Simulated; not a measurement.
# RbHgN3O6, r2SCAN: a self-consistent calculation at fixed positions

Program: an electronic-structure code (development build), plane waves with its own PAW datasets. The cell matches entry 1010349 of the Crystallography Open Database, at 1.050 times its volume per atom.

## Input

Lengths are in Å, energies in eV and positions fractional. Keys for the starting density, mixing and convergence are left out.

```yaml
crystal:
  lattice:
    - [5.538712, 0.0, 0.0]
    - [0.0, 5.538712, 0.0]
    - [0.0, 0.0, 5.538712]
  atoms:
    - { symbol: Rb, position: [0.0, 0.0, 0.0] }
    - { symbol: Hg, position: [0.5, 0.5, 0.5] }
    - { symbol: "N", position: [0.0, 0.5, 0.5] }
    - { symbol: "N", position: [0.5, 0.0, 0.5] }
    - { symbol: "N", position: [0.5, 0.5, 0.0] }
    - { symbol: O, position: [0.0, 0.24, 0.5] }
    - { symbol: O, position: [0.0, 0.76, 0.5] }
    - { symbol: O, position: [0.5, 0.0, 0.24] }
    - { symbol: O, position: [0.5, 0.0, 0.76] }
    - { symbol: O, position: [0.24, 0.5, 0.0] }
    - { symbol: O, position: [0.76, 0.5, 0.0] }
kpoints:
  mp_grid: { grid: [3, 3, 3], shift: [0.0, 0.0, 0.0] }
magnetization:
  spin_polarized: false
scf:
  occupations: { method: cold, width: 0.0453 }
  lower_state_search: "off"
hamiltonian:
  pseudopotentials: { kind: paw }
  xc: r2scan
basis:
  ecutwfc: 500
```

## Result

- Free energy: -21645.4569 eV per cell, -1967.7688 eV per atom (its zero depends on the PAW datasets)
- Energy extrapolated to zero smearing: -21645.4568 eV per cell
- Valence electrons: 80
- k-points at the start of the run: 4
- Spin: not polarised

Electrons near each atom are the smooth valence density's integral over a sphere (radii in Å: Rb 1.40, Hg 1.40, N 1.02, O 0.95). The spheres may overlap, only waves up to 11 Å⁻¹ are summed, and the values aren't ionic charges.

| Atom | Electrons |
|---|---|
| Rb 1 | 7.46 |
| Hg 2 | 18.45 |
| N 3 | 4.88 |
| N 4 | 4.88 |
| N 5 | 4.88 |
| O 6 | 5.50 |
| O 7 | 5.50 |
| O 8 | 5.50 |
| O 9 | 5.50 |
| O 10 | 5.50 |
| O 11 | 5.50 |

Long-wave Fourier components of the smooth valence density, as its integral over the cell times exp(-iG·r), in electrons:

| h k l | d, Å | Re | Im |
|---|---|---|---|
| 0 0 1 | 5.539 | -13.9 | 0.00 |
| 0 1 0 | 5.539 | -13.9 | 0.00 |
| 1 0 0 | 5.539 | -13.9 | 0.00 |
| 0 1 1 | 3.917 | 6.88 | 0.00 |
| 0 1 -1 | 3.917 | 6.88 | 0.00 |
| 1 0 1 | 3.917 | 6.88 | 0.00 |
| 1 0 -1 | 3.917 | 6.88 | 0.00 |
| 1 1 0 | 3.917 | 6.88 | 0.00 |
| 1 -1 0 | 3.917 | 6.88 | 0.00 |
| 1 1 1 | 3.198 | -0.69 | 0.00 |
| 1 1 -1 | 3.198 | -0.69 | 0.00 |
| 1 -1 1 | 3.198 | -0.69 | 0.00 |
| 1 -1 -1 | 3.198 | -0.69 | 0.00 |
| 0 0 2 | 2.769 | 31.9 | 0.00 |

This state isn't known to be the ground state.
